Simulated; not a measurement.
# Fe2S2, r2SCAN: a self-consistent calculation at fixed positions

Program: an electronic-structure code (development build), plane waves with its own PAW datasets. The cell is a known structure type with other elements put in, at an estimated volume. It was generated, and needn't be a real material.

## Input

Lengths are in Å, energies in eV and positions fractional. Keys for the starting density, mixing and convergence are left out.

```yaml
crystal:
  lattice:
    - [3.611677, 0.0, 0.0]
    - [0.0, 3.611677, 0.0]
    - [0.0, 0.0, 5.287302]
  atoms:
    - { symbol: Fe, position: [0.0, 0.0, 0.0], spin: 4.0 }
    - { symbol: Fe, position: [0.5, 0.5, 0.0], spin: -4.0 }
    - { symbol: S, position: [0.0, 0.5, 0.26561] }
    - { symbol: S, position: [0.5, 0.0, 0.73439] }
kpoints:
  mp_grid: { grid: [5, 5, 4], shift: [0.0, 0.0, 0.0] }
magnetization:
  spin_polarized: true
scf:
  occupations: { method: fermi_dirac }
hamiltonian:
  pseudopotentials: { kind: paw }
  xc: r2scan
basis:
  ecutwfc: 500
```

## Result

- Free energy: -10785.0758 eV per cell, -2696.2690 eV per atom (its zero depends on the PAW datasets)
- Energy extrapolated to zero smearing: -10785.0545 eV per cell
- Valence electrons: 44
- k-points at the start of the run: 18
- Spin: collinear
- Total spin moment of the cell: about 0.0 μB

Electrons near each atom are the smooth valence density's integral over a sphere (radii in Å: Fe 1.40, S 1.32). The spheres may overlap, only waves up to 11 Å⁻¹ are summed, and the values aren't ionic charges. The spin moments are the program's own, from other spheres that don't overlap.

| Atom | Electrons | Spin moment, μB |
|---|---|---|
| Fe 1 | 16.04 | 2.50 |
| Fe 2 | 16.04 | -2.50 |
| S 3 | 5.52 | 0.00 |
| S 4 | 5.52 | 0.00 |

Long-wave Fourier components of the smooth valence density, as its integral over the cell times exp(-iG·r), in electrons:

| h k l | d, Å | Re | Im |
|---|---|---|---|
| 0 0 1 | 5.287 | 27.3 | 0.00 |
| 0 1 1 | 2.982 | 0.00 | 5.15 |
| 0 1 -1 | 2.982 | 0.00 | -5.15 |
| 1 0 1 | 2.982 | 0.00 | -5.15 |
| 1 0 -1 | 2.982 | 0.00 | 5.15 |
| 0 0 2 | 2.644 | 17.1 | 0.00 |
| 1 1 0 | 2.554 | 16.9 | 0.00 |
| 1 -1 0 | 2.554 | 16.9 | 0.00 |
| 1 1 1 | 2.300 | 19.3 | 0.00 |
| 1 1 -1 | 2.300 | 19.3 | 0.00 |
| 1 -1 1 | 2.300 | 19.3 | 0.00 |
| 1 -1 -1 | 2.300 | 19.3 | 0.00 |
| 0 1 2 | 2.133 | 0.00 | -0.19 |
| 0 1 -2 | 2.133 | 0.00 | 0.19 |

This state isn't known to be the ground state.
